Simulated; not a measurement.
# Rb2Cu2Cl6, a composed functional: a self-consistent calculation at fixed positions

Program: an electronic-structure code (development build), plane waves with its own PAW datasets. The cell is a known structure type with other elements put in, at an estimated volume. It was generated, and needn't be a real material.

## Input

Lengths are in Å, energies in eV and positions fractional. Keys for the starting density, mixing and convergence are left out.

```yaml
crystal:
  lattice:
    - [7.13504383, 0.0, 0.0]
    - [-3.56752241, 6.17913072, 0.0]
    - [0.0, 0.0, 5.97550896]
  atoms:
    - { symbol: Rb, position: [0.3333, 0.6667, 0.75] }
    - { symbol: Rb, position: [0.6666, 0.3333, 0.25] }
    - { symbol: Cu, position: [0.0, 0.0, 0.0] }
    - { symbol: Cu, position: [0.0, 0.0, 0.5] }
    - { symbol: Cl, position: [0.1545, 0.8455, 0.25] }
    - { symbol: Cl, position: [0.309, 0.1545, 0.75] }
    - { symbol: Cl, position: [0.1545, 0.309, 0.25] }
    - { symbol: Cl, position: [0.8455, 0.1545, 0.75] }
    - { symbol: Cl, position: [0.691, 0.8455, 0.25] }
    - { symbol: Cl, position: [0.8455, 0.691, 0.75] }
kpoints:
  mp_grid: { grid: [3, 3, 3], shift: [0.0, 0.0, 0.0] }
magnetization:
  spin_polarized: false
scf:
  occupations: { method: methfessel_paxton, width: 0.2158 }
  lower_state_search: "off"
hamiltonian:
  pseudopotentials: { kind: paw }
  xc: { exchange: r2scan, correlation: pbe }
basis:
  ecutwfc: 500
```

## Result

- Free energy: -26331.4445 eV per cell, -2633.1445 eV per atom (its zero depends on the PAW datasets)
- Energy extrapolated to zero smearing: -26331.4376 eV per cell
- Valence electrons: 98
- k-points at the start of the run: 8
- Spin: not polarised

Electrons near each atom are the smooth valence density's integral over a sphere (radii in Å: Rb 1.40, Cu 1.40, Cl 1.28). The spheres may overlap, only waves up to 11 Å⁻¹ are summed, and the values aren't ionic charges.

| Atom | Electrons |
|---|---|
| Rb 1 | 7.47 |
| Rb 2 | 7.47 |
| Cu 3 | 18.38 |
| Cu 4 | 18.38 |
| Cl 5 | 6.26 |
| Cl 6 | 6.26 |
| Cl 7 | 6.26 |
| Cl 8 | 6.26 |
| Cl 9 | 6.26 |
| Cl 10 | 6.26 |

Long-wave Fourier components of the smooth valence density, as its integral over the cell times exp(-iG·r), in electrons:

| h k l | d, Å | Re | Im |
|---|---|---|---|
| 0 1 0 | 6.179 | 37.2 | 0.00 |
| 1 0 0 | 6.179 | 37.2 | 0.00 |
| 1 -1 0 | 6.179 | 37.2 | 0.00 |
| 0 1 1 | 4.295 | -2.90 | 0.00 |
| 0 1 -1 | 4.295 | 2.90 | 0.00 |
| 1 0 1 | 4.295 | 2.89 | 0.00 |
| 1 0 -1 | 4.295 | -2.89 | 0.00 |
| 1 -1 1 | 4.295 | -2.89 | 0.00 |
| 1 -1 -1 | 4.295 | 2.89 | 0.00 |
| 1 1 0 | 3.567 | 32.6 | 0.00 |
| 1 -2 0 | 3.567 | 32.6 | 0.00 |
| 2 -1 0 | 3.567 | 32.6 | 0.01 |
| 0 2 0 | 3.090 | 14.2 | 0.00 |
| 2 0 0 | 3.090 | 14.2 | 0.00 |

This state isn't known to be the ground state.
